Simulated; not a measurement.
# MgPb2F6OK3, a composed functional: a self-consistent calculation at fixed positions

Program: an electronic-structure code (development build), plane waves with its own PAW datasets. The cell is a stack of two films. It was generated, and needn't be a real material.

## Input

Lengths are in Å, energies in eV and positions fractional. Keys for the starting density, mixing and convergence are left out.

```yaml
crystal:
  lattice:
    - [5.264969, 0.007748, -0.019414]
    - [-0.007973, -5.405596, -0.001756]
    - [-0.035357, 0.003108, 9.618825]
  atoms:
    - { symbol: Mg, position: [0.37313, 0.169388, 0.281331] }
    - { symbol: Pb, position: [0.889056, 0.685034, 0.283624] }
    - { symbol: F, position: [0.565134, 0.86217, 0.233527] }
    - { symbol: F, position: [0.997949, 0.716452, 0.080066] }
    - { symbol: F, position: [0.043242, 0.998883, 0.327273] }
    - { symbol: F, position: [0.192509, 0.440636, 0.337126] }
    - { symbol: F, position: [0.237451, 0.177703, 0.085664] }
    - { symbol: F, position: [0.687954, 0.334862, 0.225654] }
    - { symbol: O, position: [0.331563, 0.200137, 0.584263] }
    - { symbol: Pb, position: [0.80743, 0.691127, 0.857632] }
    - { symbol: K, position: [0.329496, 0.699932, 0.585972] }
    - { symbol: K, position: [0.319402, 0.192175, 0.853206] }
    - { symbol: K, position: [0.821773, 0.207169, 0.580734] }
kpoints:
  mp_grid: { grid: [4, 4, 2], shift: [0.0, 0.5, 0.0] }
magnetization:
  spin_polarized: false
scf:
  occupations: { method: fermi_dirac }
  lower_state_search: "off"
hamiltonian:
  pseudopotentials: { kind: paw }
  xc: { exchange: rpbe, correlation: lyp }
basis:
  ecutwfc: 420
```

## Result

- Free energy: -35811.7022 eV per cell, -2754.7463 eV per atom (its zero depends on the PAW datasets)
- Energy extrapolated to zero smearing: -35811.5734 eV per cell
- Valence electrons: 113
- k-points at the start of the run: 16
- Spin: not polarised

Electrons near each atom are the smooth valence density's integral over a sphere (radii in Å: Mg 1.40, Pb 1.40, F 0.96, O 0.95, K 1.40). The spheres may overlap, only waves up to 11 Å⁻¹ are summed, and the values aren't ionic charges.

| Atom | Electrons |
|---|---|
| Mg 1 | 9.88 |
| Pb 2 | 12.42 |
| F 3 | 6.77 |
| F 4 | 6.70 |
| F 5 | 6.81 |
| F 6 | 6.77 |
| F 7 | 6.72 |
| F 8 | 6.71 |
| O 9 | 5.49 |
| Pb 10 | 11.88 |
| K 11 | 7.87 |
| K 12 | 7.93 |
| K 13 | 7.88 |

Long-wave Fourier components of the smooth valence density, as its integral over the cell times exp(-iG·r), in electrons:

| h k l | d, Å | Re | Im |
|---|---|---|---|
| 0 0 1 | 9.619 | -3.93 | -26.5 |
| 0 1 0 | 5.406 | 2.70 | -2.25 |
| 1 0 0 | 5.265 | 7.27 | -6.11 |
| 0 0 2 | 4.809 | -24.3 | 4.03 |
| 0 1 -1 | 4.714 | -0.34 | 10.2 |
| 0 1 1 | 4.711 | -1.03 | 5.27 |
| 1 0 -1 | 4.633 | 4.41 | 11.2 |
| 1 0 1 | 4.604 | 2.62 | 0.12 |
| 1 -1 0 | 3.777 | 15.7 | -24.7 |
| 1 1 0 | 3.766 | -28.1 | 7.34 |
| 0 1 -2 | 3.594 | 6.02 | 1.30 |
| 0 1 2 | 3.592 | -6.87 | -5.82 |
| 1 0 -2 | 3.564 | 8.43 | -16.2 |
| 1 0 2 | 3.538 | 0.39 | -2.38 |

This state isn't known to be the ground state.
